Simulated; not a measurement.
# YBaFe2O5, PBE: a self-consistent calculation at fixed positions

Program: an electronic-structure code (development build), plane waves with its own PAW datasets. The cell is strained, with displaced atoms. It was generated, and needn't be a real material.

## Input

Lengths are in Å, energies in eV and positions fractional. Keys for the starting density, mixing and convergence are left out.

```yaml
crystal:
  lattice:
    - [3.866341, -0.004767, -0.000981]
    - [-0.004749, 3.848343, -0.001901]
    - [-0.001888, -0.003672, 7.458806]
  atoms:
    - { symbol: "Y", position: [0.004404, 0.007102, 0.496868] }
    - { symbol: Ba, position: [0.983922, 0.997447, 0.999794] }
    - { symbol: Fe, position: [0.512372, 0.498433, 0.258762] }
    - { symbol: Fe, position: [0.521037, 0.530417, 0.737686] }
    - { symbol: O, position: [0.492224, 0.488067, 0.006339] }
    - { symbol: O, position: [0.516645, 0.991305, 0.317132] }
    - { symbol: O, position: [0.484252, 0.000278, 0.685622] }
    - { symbol: O, position: [0.987162, 0.498339, 0.311773] }
    - { symbol: O, position: [0.008948, 0.509145, 0.679393] }
kpoints:
  mp_grid: { grid: [5, 5, 3], shift: [0.5, 0.0, 0.5] }
magnetization:
  spin_polarized: false
scf:
  occupations: { method: fermi_dirac, width: 0.1419 }
  lower_state_search: "off"
hamiltonian:
  pseudopotentials: { kind: paw }
  xc: pbe
basis:
  ecutwfc: 420
```

## Result

- Free energy: -21602.1629 eV per cell, -2400.2403 eV per atom (its zero depends on the PAW datasets)
- Energy extrapolated to zero smearing: -21601.8443 eV per cell
- Valence electrons: 83
- k-points at the start of the run: 38
- Spin: not polarised

Electrons near each atom are the smooth valence density's integral over a sphere (radii in Å: Y 1.40, Ba 1.40, Fe 1.40, O 0.95). The spheres may overlap, only waves up to 11 Å⁻¹ are summed, and the values aren't ionic charges.

| Atom | Electrons |
|---|---|
| Y 1 | 9.01 |
| Ba 2 | 7.42 |
| Fe 3 | 16.45 |
| Fe 4 | 16.29 |
| O 5 | 5.67 |
| O 6 | 5.70 |
| O 7 | 5.70 |
| O 8 | 5.71 |
| O 9 | 5.69 |

Long-wave Fourier components of the smooth valence density, as the integral over the cell of the density times exp(-iG·r), in electrons:

| h k l | d, Å | Re | Im |
|---|---|---|---|
| 0 0 1 | 7.459 | -6.79 | -0.51 |
| 1 0 0 | 3.866 | -18.7 | 2.91 |
| 0 1 0 | 3.848 | -18.6 | 2.21 |
| 0 0 2 | 3.729 | -22.2 | -0.95 |
| 1 0 -1 | 3.433 | -5.94 | 0.13 |
| 1 0 1 | 3.432 | -4.25 | 0.17 |
| 0 1 -1 | 3.421 | -2.51 | -0.85 |
| 0 1 1 | 3.419 | -7.50 | 0.07 |
| 1 -1 0 | 2.731 | 16.4 | -0.16 |
| 1 1 0 | 2.724 | 15.8 | -3.77 |
| 1 0 -2 | 2.685 | 25.1 | -2.94 |
| 1 0 2 | 2.683 | 23.2 | -1.80 |
| 0 1 -2 | 2.679 | 23.7 | -4.01 |
| 0 1 2 | 2.677 | 24.3 | -1.26 |

This state isn't known to be the ground state. Spin polarisation was switched off, and a magnetic state may lie much lower.
